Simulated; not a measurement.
# NdBaFe2O5, r2SCAN: a self-consistent calculation at fixed positions

Program: an electronic-structure code (development build), plane waves with its own PAW datasets. The cell is disordered. It was generated, and needn't be a real material.

## Input

Lengths are in Å, energies in eV and positions fractional. Keys for the starting density, mixing and convergence are left out.

```yaml
crystal:
  lattice:
    - [5.312561, 0.196514, 0.504906]
    - [0.856533, 4.243503, 1.505937]
    - [-1.217016, -0.589475, 5.390329]
  atoms:
    - { symbol: Nd, position: [0.785196, 0.518757, 0.819605] }
    - { symbol: Ba, position: [0.347483, 0.483714, 0.201292] }
    - { symbol: Fe, position: [0.911242, 0.941967, 0.407876] }
    - { symbol: Fe, position: [0.375809, 0.052007, 0.857214] }
    - { symbol: O, position: [0.672952, 0.087681, 0.655759] }
    - { symbol: O, position: [0.311422, 0.756858, 0.629148] }
    - { symbol: O, position: [0.793104, 0.981335, 0.025979] }
    - { symbol: O, position: [0.53275, 0.893586, 0.364031] }
    - { symbol: O, position: [0.155978, 0.4897, 0.596749] }
kpoints:
  mp_grid: { grid: [4, 4, 4], shift: [0.0, 0.5, 0.0] }
magnetization:
  spin_polarized: false
scf:
  occupations: { method: fermi_dirac }
  lower_state_search: standard
hamiltonian:
  pseudopotentials: { kind: paw }
  xc: r2scan
basis:
  ecutwfc: 500
```

## Result

- Free energy: -25113.7312 eV per cell, -2790.4146 eV per atom (its zero depends on the PAW datasets)
- Energy extrapolated to zero smearing: -25113.4628 eV per cell
- Valence electrons: 86
- k-points at the start of the run: 32
- Spin: not polarised

Electrons near each atom are the smooth valence density's integral over a sphere (radii in Å: Nd 1.40, Ba 1.40, Fe 1.40, O 0.95). The spheres may overlap, only waves up to 11 Å⁻¹ are summed, and the values aren't ionic charges.

| Atom | Electrons |
|---|---|
| Nd 1 | 11.54 |
| Ba 2 | 7.49 |
| Fe 3 | 15.58 |
| Fe 4 | 15.54 |
| O 5 | 5.61 |
| O 6 | 5.56 |
| O 7 | 5.56 |
| O 8 | 5.55 |
| O 9 | 5.60 |

Long-wave Fourier components of the smooth valence density, as the integral over the cell of the density times exp(-iG·r), in electrons:

| h k l | d, Å | Re | Im |
|---|---|---|---|
| 0 0 1 | 5.374 | -6.05 | 13.0 |
| 1 0 0 | 5.081 | -5.15 | 3.96 |
| 0 1 0 | 4.327 | 19.2 | 6.95 |
| 1 0 -1 | 4.086 | -12.8 | 5.98 |
| 1 1 0 | 3.876 | -6.23 | 10.6 |
| 0 1 1 | 3.806 | 2.11 | -12.1 |
| 1 0 1 | 3.393 | -5.77 | -7.75 |
| 1 1 1 | 3.234 | 2.97 | -22.8 |
| 1 1 -1 | 3.061 | -22.5 | -0.01 |
| 0 1 -1 | 3.056 | -7.79 | -5.56 |
| 1 -1 0 | 2.914 | -3.60 | 3.25 |
| 1 -1 -1 | 2.888 | -16.9 | 4.51 |
| 0 0 2 | 2.687 | -0.97 | 14.3 |
| 1 0 -2 | 2.579 | 14.7 | 3.96 |

This state isn't known to be the ground state. Spin polarisation was switched off, and a magnetic state may lie much lower.
